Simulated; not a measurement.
# Bi6Ta3, RPBE: a self-consistent calculation at fixed positions

Program: an electronic-structure code (development build), plane waves with its own PAW datasets. The cell is a known structure type with other elements put in, then strained and with its atoms displaced. It was generated, and needn't be a real material.

## Input

Lengths are in Å, energies in eV and positions fractional. Keys for the starting density, mixing and convergence are left out.

```yaml
crystal:
  lattice:
    - [2.831414, 4.928234, -0.000669]
    - [-2.849958, 4.93894, 0.028658]
    - [-0.039969, 0.022024, 7.65538]
  atoms:
    - { symbol: Bi, position: [0.119386, 0.215193, 0.468147] }
    - { symbol: Bi, position: [0.824837, 0.279479, 0.8053] }
    - { symbol: Bi, position: [0.668738, 0.118928, 0.141427] }
    - { symbol: Bi, position: [0.899624, 0.783525, 0.546602] }
    - { symbol: Bi, position: [0.129021, 0.720573, 0.810058] }
    - { symbol: Bi, position: [0.370632, 0.762886, 0.172899] }
    - { symbol: Ta, position: [0.538305, 0.59211, 0.497728] }
    - { symbol: Ta, position: [0.446203, 0.071944, 0.880541] }
    - { symbol: Ta, position: [0.010806, 0.570735, 0.160338] }
kpoints:
  mp_grid: { grid: [4, 4, 3], shift: [0.0, 0.0, 0.5] }
magnetization:
  spin_polarized: false
scf:
  occupations: { method: cold, width: 0.0423 }
  lower_state_search: "off"
hamiltonian:
  pseudopotentials: { kind: paw }
  xc: rpbe
basis:
  ecutwfc: 420
```

## Result

- Free energy: -104293.2541 eV per cell, -11588.1393 eV per atom (its zero depends on the PAW datasets)
- Energy extrapolated to zero smearing: -104293.2547 eV per cell
- Valence electrons: 129
- k-points at the start of the run: 26
- Spin: not polarised

Electrons near each atom are the smooth valence density's integral over a sphere (radii in Å: Bi 1.40, Ta 1.40). The spheres may overlap, only waves up to 11 Å⁻¹ are summed, and the values aren't ionic charges.

| Atom | Electrons |
|---|---|
| Bi 1 | 13.02 |
| Bi 2 | 13.06 |
| Bi 3 | 13.21 |
| Bi 4 | 13.33 |
| Bi 5 | 13.33 |
| Bi 6 | 13.12 |
| Ta 7 | 11.16 |
| Ta 8 | 11.18 |
| Ta 9 | 11.09 |

Long-wave Fourier components of the smooth valence density, as its integral over the cell times exp(-iG·r), in electrons:

| h k l | d, Å | Re | Im |
|---|---|---|---|
| 0 0 1 | 7.655 | 1.31 | 1.89 |
| 1 1 0 | 4.934 | 4.02 | 4.25 |
| 0 1 0 | 4.931 | 1.80 | 8.96 |
| 1 0 0 | 4.915 | 8.22 | 1.00 |
| 0 1 1 | 4.168 | 13.4 | -2.65 |
| 1 1 1 | 4.158 | 0.02 | 18.7 |
| 1 0 -1 | 4.148 | -7.60 | -10.3 |
| 1 1 -1 | 4.136 | 4.95 | 7.39 |
| 1 0 1 | 4.125 | -13.6 | 8.26 |
| 0 1 -1 | 4.123 | 3.73 | -6.88 |
| 0 0 2 | 3.828 | 0.39 | -5.29 |
| 0 1 2 | 3.041 | 14.9 | 1.00 |
| 1 1 2 | 3.033 | -1.38 | -5.57 |
| 1 0 -2 | 3.029 | -9.75 | 0.31 |

This state isn't known to be the ground state.
